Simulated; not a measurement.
# Ta2O5, PBE with spin-orbit coupling: a self-consistent calculation at fixed positions

Program: an electronic-structure code (development build), plane waves with its own PAW datasets. The cell matches entry 2102124 of the Crystallography Open Database, at 1.000 times its volume per atom.

## Input

Lengths are in Å, energies in eV and positions fractional. Keys for the starting density, mixing and convergence are left out.

```yaml
crystal:
  lattice:
    - [2.6126, 2.34955, 0.0]
    - [2.6126, -2.34955, 0.0]
    - [1.82822, 0.0, -5.56057]
  atoms:
    - { symbol: Ta, position: [0.2172, 0.2172, 0.7304] }
    - { symbol: Ta, position: [0.7828, 0.7828, 0.2696] }
    - { symbol: O, position: [0.353, 0.025, 0.066] }
    - { symbol: O, position: [0.975, 0.647, 0.934] }
    - { symbol: O, position: [0.771, 0.409, 0.677] }
    - { symbol: O, position: [0.591, 0.229, 0.323] }
    - { symbol: O, position: [0.201, 0.799, 0.5] }
kpoints:
  mp_grid: { grid: [5, 5, 3], shift: [0.5, 0.5, 0.0] }
magnetization:
  noncollinear: true
  spin_orbit: true
scf:
  occupations: { method: fermi_dirac }
hamiltonian:
  pseudopotentials: { kind: paw_fr }
  xc: pbe
basis:
  ecutwfc: 420
```

## Result

- Free energy: -22747.5663 eV per cell, -3249.6523 eV per atom (its zero depends on the PAW datasets)
- Energy extrapolated to zero smearing: -22747.5641 eV per cell
- Valence electrons: 56
- k-points at the start of the run: 24
- Spin: spinor wavefunctions, with every site's spin moment under 0.01 μB

Electrons near each atom are the smooth valence density's integral over a sphere (radii in Å: Ta 1.40, O 0.95). The spheres may overlap, only waves up to 11 Å⁻¹ are summed, and the values aren't ionic charges.

| Atom | Electrons |
|---|---|
| Ta 1 | 12.03 |
| Ta 2 | 12.03 |
| O 3 | 5.76 |
| O 4 | 5.76 |
| O 5 | 6.01 |
| O 6 | 6.01 |
| O 7 | 5.81 |

Long-wave Fourier components of the smooth valence density, as its integral over the cell times exp(-iG·r), in electrons:

| h k l | d, Å | Re | Im |
|---|---|---|---|
| 0 0 1 | 5.561 | -2.67 | 0.00 |
| 0 1 0 | 3.413 | 2.89 | 0.32 |
| 1 0 0 | 3.413 | 2.89 | -0.32 |
| 0 1 1 | 3.235 | 11.1 | -5.64 |
| 1 0 1 | 3.235 | 11.1 | 5.64 |
| 0 0 2 | 2.780 | -6.50 | 0.00 |
| 0 1 -1 | 2.665 | -6.42 | 7.69 |
| 1 0 -1 | 2.665 | -6.42 | -7.69 |
| 1 1 1 | 2.587 | -1.24 | 0.00 |
| 1 1 0 | 2.482 | -7.55 | 0.00 |
| 0 1 2 | 2.425 | -1.94 | 7.56 |
| 1 0 2 | 2.425 | -1.94 | -7.56 |
| 1 -1 0 | 2.350 | -2.00 | -14.3 |
| 1 1 2 | 2.229 | -3.59 | 0.00 |

This state isn't known to be the ground state.
